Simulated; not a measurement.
# La2Sn2As2O2, PBE: a self-consistent calculation at fixed positions

Program: an electronic-structure code (development build), plane waves with its own PAW datasets. The cell is a known structure type with other elements put in, at an estimated volume. It was generated, and needn't be a real material.

## Input

Lengths are in Å, energies in eV and positions fractional. Keys for the starting density, mixing and convergence are left out.

```yaml
crystal:
  lattice:
    - [4.345365, 0.0, 0.0]
    - [0.0, 4.345365, 0.0]
    - [0.0, 0.0, 9.662662]
  atoms:
    - { symbol: La, position: [0.25, 0.25, 0.1365] }
    - { symbol: La, position: [0.75, 0.75, 0.8635] }
    - { symbol: Sn, position: [0.75, 0.25, 0.5] }
    - { symbol: Sn, position: [0.25, 0.75, 0.5] }
    - { symbol: As, position: [0.25, 0.25, 0.6625] }
    - { symbol: As, position: [0.75, 0.75, 0.3375] }
    - { symbol: O, position: [0.75, 0.25, 0.0] }
    - { symbol: O, position: [0.25, 0.75, 0.0] }
kpoints:
  mp_grid: { grid: [4, 4, 2], shift: [0.0, 0.0, 0.0] }
magnetization:
  spin_polarized: false
scf:
  occupations: { method: cold, width: 0.1224 }
  lower_state_search: "off"
hamiltonian:
  pseudopotentials: { kind: paw }
  xc: pbe
basis:
  ecutwfc: 420
```

## Result

- Free energy: -35400.9857 eV per cell, -4425.1232 eV per atom (its zero depends on the PAW datasets)
- Energy extrapolated to zero smearing: -35400.9879 eV per cell
- Valence electrons: 92
- k-points at the start of the run: 12
- Spin: not polarised

Electrons near each atom are the smooth valence density's integral over a sphere (radii in Å: La 1.40, Sn 1.40, As 1.40, O 0.95). The spheres may overlap, only waves up to 11 Å⁻¹ are summed, and the values aren't ionic charges.

| Atom | Electrons |
|---|---|
| La 1 | 8.10 |
| La 2 | 8.10 |
| Sn 3 | 12.45 |
| Sn 4 | 12.45 |
| As 5 | 14.17 |
| As 6 | 14.17 |
| O 7 | 5.58 |
| O 8 | 5.58 |

Long-wave Fourier components of the smooth valence density, as its integral over the cell times exp(-iG·r), in electrons:

| h k l | d, Å | Re | Im |
|---|---|---|---|
| 0 0 1 | 9.663 | -16.6 | 0.00 |
| 0 0 2 | 4.831 | 19.5 | 0.00 |
| 0 1 1 | 3.963 | 11.2 | 0.00 |
| 0 1 -1 | 3.963 | -11.2 | 0.00 |
| 1 0 1 | 3.963 | 11.2 | 0.00 |
| 1 0 -1 | 3.963 | -11.2 | 0.00 |
| 0 1 2 | 3.231 | -27.7 | 0.00 |
| 0 1 -2 | 3.231 | 27.7 | 0.00 |
| 1 0 2 | 3.231 | -27.7 | 0.00 |
| 1 0 -2 | 3.231 | 27.7 | 0.00 |
| 0 0 3 | 3.221 | 5.83 | 0.00 |
| 1 1 0 | 3.073 | -2.82 | 0.00 |
| 1 -1 0 | 3.073 | 2.82 | 0.00 |
| 1 1 1 | 2.928 | -1.70 | 0.00 |

This state isn't known to be the ground state.
